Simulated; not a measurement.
# BaGd2NiO5, PBE: a self-consistent calculation at fixed positions

Program: an electronic-structure code (development build), plane waves with its own PAW datasets. The cell is disordered. It was generated, and needn't be a real material.

## Input

Lengths are in Å, energies in eV and positions fractional. Keys for the starting density, mixing and convergence are left out.

```yaml
crystal:
  lattice:
    - [5.166127, 0.378421, 0.794047]
    - [0.518164, 4.548402, 0.402443]
    - [-0.033706, -0.784872, 6.066406]
  atoms:
    - { symbol: Ba, position: [0.714891, 0.035379, 0.830794] }
    - { symbol: Gd, position: [0.839376, 0.528848, 0.206959] }
    - { symbol: Gd, position: [0.308991, 0.425483, 0.51315] }
    - { symbol: Ni, position: [0.267926, 0.822675, 0.172731] }
    - { symbol: O, position: [0.968658, 0.136117, 0.458192] }
    - { symbol: O, position: [0.136813, 0.271965, 0.877556] }
    - { symbol: O, position: [0.296933, 0.247817, 0.110713] }
    - { symbol: O, position: [0.231303, 0.965563, 0.702447] }
    - { symbol: O, position: [0.534369, 0.896019, 0.475825] }
kpoints:
  mp_grid: { grid: [4, 4, 3], shift: [0.5, 0.0, 0.5] }
magnetization:
  spin_polarized: false
scf:
  occupations: { method: fermi_dirac }
  lower_state_search: "off"
hamiltonian:
  pseudopotentials: { kind: paw }
  xc: pbe
basis:
  ecutwfc: 420
```

## Result

- Free energy: -33272.8298 eV per cell, -3696.9811 eV per atom (its zero depends on the PAW datasets)
- Energy extrapolated to zero smearing: -33271.9934 eV per cell
- Valence electrons: 94
- k-points at the start of the run: 24
- Spin: not polarised

Electrons near each atom are the smooth valence density's integral over a sphere (radii in Å: Ba 1.40, Gd 1.40, Ni 1.38, O 0.95). The spheres may overlap, only waves up to 11 Å⁻¹ are summed, and the values aren't ionic charges.

| Atom | Electrons |
|---|---|
| Ba 1 | 7.48 |
| Gd 2 | 15.92 |
| Gd 3 | 15.85 |
| Ni 4 | 17.33 |
| O 5 | 5.50 |
| O 6 | 5.52 |
| O 7 | 5.55 |
| O 8 | 5.48 |
| O 9 | 5.52 |

Long-wave Fourier components of the smooth valence density, as its integral over the cell times exp(-iG·r), in electrons:

| h k l | d, Å | Re | Im |
|---|---|---|---|
| 0 0 1 | 6.046 | -4.25 | -18.5 |
| 1 0 0 | 5.083 | 1.83 | -23.3 |
| 0 1 0 | 4.496 | -0.61 | -1.00 |
| 1 0 1 | 4.206 | 4.74 | 0.12 |
| 1 1 0 | 3.770 | -4.87 | -11.1 |
| 0 1 -1 | 3.734 | -10.0 | -6.88 |
| 1 0 -1 | 3.637 | 7.35 | 5.42 |
| 0 1 1 | 3.494 | 17.3 | 16.0 |
| 1 1 1 | 3.274 | -14.9 | -11.7 |
| 1 1 -1 | 3.129 | 11.6 | -7.49 |
| 1 -1 0 | 3.072 | -4.51 | 1.09 |
| 0 0 2 | 3.023 | -2.71 | -14.3 |
| 1 -1 1 | 2.902 | -23.1 | -1.70 |
| 1 0 2 | 2.784 | -22.0 | -3.07 |

This state isn't known to be the ground state.
